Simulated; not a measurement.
# Co8B2Nd2, PBE: a self-consistent calculation at fixed positions

Program: an electronic-structure code (development build), plane waves with its own PAW datasets. The cell is a known structure type with other elements put in, at an estimated volume. It was generated, and needn't be a real material.

## Input

Lengths are in Å, energies in eV and positions fractional. Keys for the starting density, mixing and convergence are left out.

```yaml
crystal:
  lattice:
    - [5.059549, 0.0, 0.0]
    - [-2.529775, 4.381702, 0.0]
    - [0.0, 0.0, 6.963778]
  atoms:
    - { symbol: Co, position: [0.3333, 0.6667, 0.0] }
    - { symbol: Co, position: [0.6666, 0.3333, 0.0] }
    - { symbol: B, position: [0.3333, 0.6667, 0.5] }
    - { symbol: B, position: [0.6666, 0.3333, 0.5] }
    - { symbol: Nd, position: [0.0, 0.0, 0.5] }
    - { symbol: Nd, position: [0.0, 0.0, 0.0] }
    - { symbol: Co, position: [0.5, 0.0, 0.28] }
    - { symbol: Co, position: [0.5, 0.5, 0.28] }
    - { symbol: Co, position: [0.0, 0.5, 0.28] }
    - { symbol: Co, position: [0.0, 0.5, 0.72] }
    - { symbol: Co, position: [0.5, 0.5, 0.72] }
    - { symbol: Co, position: [0.5, 0.0, 0.72] }
kpoints:
  mp_grid: { grid: [4, 4, 3], shift: [0.0, 0.0, 0.5] }
magnetization:
  spin_polarized: false
scf:
  occupations: { method: fermi_dirac }
  lower_state_search: "off"
hamiltonian:
  pseudopotentials: { kind: paw }
  xc: pbe
basis:
  ecutwfc: 420
```

## Result

- Free energy: -55983.2245 eV per cell, -4665.2687 eV per atom (its zero depends on the PAW datasets)
- Energy extrapolated to zero smearing: -55982.5823 eV per cell
- Valence electrons: 170
- k-points at the start of the run: 14
- Spin: not polarised

Electrons near each atom are the smooth valence density's integral over a sphere (radii in Å: Co 1.39, B 1.15, Nd 1.40). The spheres may overlap, only waves up to 11 Å⁻¹ are summed, and the values aren't ionic charges.

| Atom | Electrons |
|---|---|
| Co 1 | 16.81 |
| Co 2 | 16.81 |
| B 3 | 2.92 |
| B 4 | 2.92 |
| Nd 5 | 11.62 |
| Nd 6 | 11.65 |
| Co 7 | 17.04 |
| Co 8 | 17.04 |
| Co 9 | 17.04 |
| Co 10 | 17.04 |
| Co 11 | 17.04 |
| Co 12 | 17.04 |

Long-wave Fourier components of the smooth valence density, as its integral over the cell times exp(-iG·r), in electrons:

| h k l | d, Å | Re | Im |
|---|---|---|---|
| 0 0 1 | 6.964 | 8.79 | 0.00 |
| 0 1 0 | 4.382 | -27.0 | 0.00 |
| 1 0 0 | 4.382 | -27.0 | -0.01 |
| 1 -1 0 | 4.382 | -27.0 | -0.01 |
| 0 1 1 | 3.709 | -6.85 | 0.00 |
| 0 1 -1 | 3.709 | -6.85 | 0.00 |
| 1 0 1 | 3.709 | -6.86 | 0.00 |
| 1 0 -1 | 3.709 | -6.86 | 0.00 |
| 1 -1 1 | 3.709 | -6.86 | 0.00 |
| 1 -1 -1 | 3.709 | -6.86 | 0.00 |
| 0 0 2 | 3.482 | -29.4 | 0.00 |
| 0 1 2 | 2.726 | 20.5 | 0.00 |
| 0 1 -2 | 2.726 | 20.5 | 0.00 |
| 1 0 2 | 2.726 | 20.5 | 0.00 |

This state isn't known to be the ground state.
